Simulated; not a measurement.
# Se12Mo6, PBE: a self-consistent calculation at fixed positions

Program: an electronic-structure code (development build), plane waves with its own PAW datasets. The cell is a slab in vacuum. It was generated, and needn't be a real material.

## Input

Lengths are in Å, energies in eV and positions fractional. Keys for the starting density, mixing and convergence are left out.

```yaml
crystal:
  lattice:
    - [3.267429, 0.0, 0.0]
    - [1.525787, 2.94187, 0.0]
    - [0.0, 0.0, 56.8510767]
  atoms:
    - { symbol: Se, position: [0.43353, 0.210363, 0.3349134] }
    - { symbol: Se, position: [0.604092, 0.065561, 0.57094559] }
    - { symbol: Se, position: [0.750274, 0.900092, 0.80874935] }
    - { symbol: Se, position: [0.738208, 0.591122, 0.21826586] }
    - { symbol: Se, position: [0.873233, 0.470458, 0.4534653] }
    - { symbol: Se, position: [0.035408, 0.358321, 0.69026662] }
    - { symbol: Se, position: [0.376895, 0.313107, 0.1587778] }
    - { symbol: Se, position: [0.53402, 0.130792, 0.39816407] }
    - { symbol: Se, position: [0.621779, 0.065901, 0.63072322] }
    - { symbol: Se, position: [0.754969, 0.59981, 0.27672658] }
    - { symbol: Se, position: [0.920992, 0.450315, 0.51260292] }
    - { symbol: Se, position: [0.061849, 0.246159, 0.75114629] }
    - { symbol: Mo, position: [0.408861, 0.299064, 0.24778948] }
    - { symbol: Mo, position: [0.569718, 0.089574, 0.483889] }
    - { symbol: Mo, position: [0.713089, 0.965669, 0.71914746] }
    - { symbol: Mo, position: [0.806657, 0.547067, 0.36668813] }
    - { symbol: Mo, position: [0.95089, 0.389122, 0.60235237] }
    - { symbol: Mo, position: [0.16847, 0.153672, 0.8412222] }
kpoints:
  mp_grid: { grid: [6, 6, 1], shift: [0.5, 0.0, 0.0] }
magnetization:
  spin_polarized: false
scf:
  occupations: { method: fermi_dirac }
hamiltonian:
  pseudopotentials: { kind: paw }
  xc: pbe
basis:
  ecutwfc: 420
```

## Result

- Free energy: -95370.8883 eV per cell, -5298.3827 eV per atom (its zero depends on the PAW datasets)
- Energy extrapolated to zero smearing: -95370.8089 eV per cell
- Valence electrons: 276
- k-points at the start of the run: 18
- Spin: not polarised

Electrons near each atom are the smooth valence density's integral over a sphere (radii in Å: Se 1.40, Mo 1.40). The spheres may overlap, only waves up to 11 Å⁻¹ are summed, and the values aren't ionic charges.

| Atom | Electrons |
|---|---|
| Se 1 | 15.00 |
| Se 2 | 15.02 |
| Se 3 | 14.95 |
| Se 4 | 15.11 |
| Se 5 | 15.08 |
| Se 6 | 15.16 |
| Se 7 | 14.46 |
| Se 8 | 15.04 |
| Se 9 | 15.19 |
| Se 10 | 15.18 |
| Se 11 | 15.17 |
| Se 12 | 15.00 |
| Mo 13 | 12.80 |
| Mo 14 | 12.75 |
| Mo 15 | 12.67 |
| Mo 16 | 12.55 |
| Mo 17 | 12.73 |
| Mo 18 | 12.26 |

Long-wave Fourier components of the smooth valence density, as its integral over the cell times exp(-iG·r), in electrons:

| h k l | d, Å | Re | Im |
|---|---|---|---|
| 0 0 1 | 56.851 | -97.7 | 0.91 |
| 0 0 2 | 28.425 | -57.3 | 2.12 |
| 0 0 3 | 18.950 | -16.5 | 1.35 |
| 0 0 4 | 14.213 | 13.9 | -0.09 |
| 0 0 5 | 11.370 | 19.0 | -6.95 |
| 0 0 6 | 9.475 | 7.55 | -3.71 |
| 0 0 7 | 8.122 | 2.81 | 1.63 |
| 0 0 8 | 7.106 | 24.6 | 39.0 |
| 0 0 9 | 6.317 | -48.0 | -42.9 |
| 0 0 10 | 5.685 | -7.09 | -6.51 |
| 0 0 11 | 5.168 | 5.31 | 11.9 |
| 0 0 12 | 4.738 | 17.8 | 12.1 |
| 0 0 13 | 4.373 | 12.0 | 3.38 |
| 0 0 14 | 4.061 | -0.89 | 2.73 |

This state isn't known to be the ground state.
